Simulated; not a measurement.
# Pt2In4As4, HSE06: a self-consistent calculation at fixed positions

Program: an electronic-structure code (development build), plane waves with its own PAW datasets. The cell is a known structure type with other elements put in, then strained and with its atoms displaced. It was generated, and needn't be a real material.

## Input

Lengths are in Å, energies in eV and positions fractional. Keys for the starting density, mixing and convergence are left out.

```yaml
crystal:
  lattice:
    - [3.976763, 0.054983, -0.052884]
    - [-1.940765, 3.388996, 0.012352]
    - [-0.22489, -0.069187, 16.661834]
  atoms:
    - { symbol: Pt, position: [0.007111, 0.992656, 0.492257] }
    - { symbol: Pt, position: [0.012464, 0.984139, 0.003143] }
    - { symbol: In, position: [0.64009, 0.299633, 0.330896] }
    - { symbol: In, position: [0.348449, 0.703315, 0.848253] }
    - { symbol: In, position: [0.666788, 0.243601, 0.169858] }
    - { symbol: In, position: [0.331096, 0.672212, 0.662333] }
    - { symbol: As, position: [0.314232, 0.633536, 0.382806] }
    - { symbol: As, position: [0.720465, 0.433237, 0.881762] }
    - { symbol: As, position: [0.322244, 0.713294, 0.107789] }
    - { symbol: As, position: [0.66215, 0.316374, 0.593981] }
kpoints:
  mp_grid: { grid: [3, 3, 1], shift: [0, 0, 0] }
magnetization:
  spin_polarized: false
scf:
  occupations: { method: gaussian, width: 0.0896 }
hamiltonian:
  pseudopotentials: { kind: paw }
  xc: hse06
basis:
  ecutwfc: 420
```

## Result

The hybrid ran on the mesh above. Its free energy and density were then corrected to a 5×5×1 mesh, by adding the change that a PBE run showed between the two meshes.

- Free energy: -66880.0659 eV per cell, -6688.0066 eV per atom (its zero depends on the PAW datasets)
- Valence electrons: 148
- k-points at the start of the run: 5
- Spin: not polarised

Electrons near each atom are the smooth valence density's integral over a sphere (radii in Å: Pt 1.40, In 1.40, As 1.40). The spheres may overlap, only waves up to 11 Å⁻¹ are summed, and the values aren't ionic charges.

| Atom | Electrons |
|---|---|
| Pt 1 | 16.73 |
| Pt 2 | 16.77 |
| In 3 | 11.79 |
| In 4 | 11.92 |
| In 5 | 11.89 |
| In 6 | 11.57 |
| As 7 | 14.32 |
| As 8 | 14.53 |
| As 9 | 14.46 |
| As 10 | 14.16 |

Long-wave Fourier components of the smooth valence density, as its integral over the cell times exp(-iG·r), in electrons:

| h k l | d, Å | Re | Im |
|---|---|---|---|
| 0 0 1 | 16.657 | -0.16 | -3.22 |
| 0 0 2 | 8.329 | 22.6 | 2.91 |
| 0 0 3 | 5.552 | -2.85 | 2.80 |
| 0 0 4 | 4.164 | -37.0 | -5.74 |
| 1 0 0 | 3.477 | -11.1 | -1.74 |
| 1 0 -1 | 3.423 | 4.17 | -1.53 |
| 0 1 0 | 3.415 | -8.57 | 5.22 |
| 1 -1 0 | 3.395 | -19.3 | -3.47 |
| 1 0 1 | 3.385 | 0.93 | 1.23 |
| 0 1 -1 | 3.351 | 8.04 | 15.3 |
| 0 1 1 | 3.341 | -4.43 | 1.64 |
| 1 -1 -1 | 3.339 | -4.13 | -6.52 |
| 0 0 5 | 3.331 | -1.89 | -2.17 |
| 1 -1 1 | 3.314 | 0.17 | 3.01 |

This state isn't known to be the ground state.
